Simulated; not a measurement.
# Co2O4, revPBE0: a self-consistent calculation at fixed positions

Program: an electronic-structure code (development build), plane waves with its own PAW datasets. The cell is a known structure type with other elements put in, at an estimated volume. It was generated, and needn't be a real material.

## Input

Lengths are in Å, energies in eV and positions fractional. Keys for the starting density, mixing and convergence are left out.

```yaml
crystal:
  lattice:
    - [4.33614, 0.0, 0.0]
    - [0.0, 4.33614, 0.0]
    - [0.0, 0.0, 2.832112]
  atoms:
    - { symbol: Co, position: [0.0, 0.0, 0.0], spin: 3.0 }
    - { symbol: Co, position: [0.5, 0.5, 0.5], spin: 3.0 }
    - { symbol: O, position: [0.3046, 0.3046, 0.0], spin: 0.0 }
    - { symbol: O, position: [0.1954, 0.8046, 0.5], spin: 0.0 }
    - { symbol: O, position: [0.6954, 0.6954, 0.0], spin: 0.0 }
    - { symbol: O, position: [0.8046, 0.1954, 0.5], spin: 0.0 }
kpoints:
  mp_grid: { grid: [4, 4, 6], shift: [0, 0, 0] }
magnetization:
  spin_polarized: true
scf:
  occupations: { method: fermi_dirac, width: 0.0122 }
hamiltonian:
  pseudopotentials: { kind: paw }
  xc: revpbe0
basis:
  ecutwfc: 420
```

## Result

- Free energy: -12521.5000 eV per cell, -2086.9167 eV per atom (its zero depends on the PAW datasets)
- Energy extrapolated to zero smearing: -12521.5000 eV per cell
- Valence electrons: 58
- k-points at the start of the run: 24
- Spin: collinear
- Total spin moment of the cell: about 2.0 μB

Electrons near each atom are the smooth valence density's integral over a sphere (radii in Å: Co 1.39, O 0.95). The spheres may overlap, only waves up to 11 Å⁻¹ are summed, and the values aren't ionic charges. The spin moments are the program's own, from other spheres that don't overlap.

| Atom | Electrons | Spin moment, μB |
|---|---|---|
| Co 1 | 18.16 | 0.75 |
| Co 2 | 18.16 | 0.75 |
| O 3 | 5.72 | 0.10 |
| O 4 | 5.72 | 0.10 |
| O 5 | 5.72 | 0.10 |
| O 6 | 5.72 | 0.10 |

Long-wave Fourier components of the smooth valence density, as the integral over the cell of the density times exp(-iG·r), in electrons:

| h k l | d, Å | Re | Im |
|---|---|---|---|
| 1 1 0 | 3.066 | 26.8 | 0.00 |
| 1 -1 0 | 3.066 | 26.8 | 0.00 |
| 0 1 1 | 2.371 | 16.5 | 0.00 |
| 0 1 -1 | 2.371 | 16.5 | 0.00 |
| 1 0 1 | 2.371 | 16.5 | 0.00 |
| 1 0 -1 | 2.371 | 16.5 | 0.00 |
| 0 2 0 | 2.168 | 10.0 | 0.00 |
| 2 0 0 | 2.168 | 10.0 | 0.00 |
| 1 1 1 | 2.080 | -11.2 | 0.00 |
| 1 1 -1 | 2.080 | -11.2 | 0.00 |
| 1 -1 1 | 2.080 | 11.2 | 0.00 |
| 1 -1 -1 | 2.080 | 11.2 | 0.00 |
| 1 2 0 | 1.939 | 6.91 | 0.00 |
| 1 -2 0 | 1.939 | -6.91 | 0.00 |

This state isn't known to be the ground state. A hybrid can settle in a wrong state on a partly filled d or f shell, so these values are doubtful.
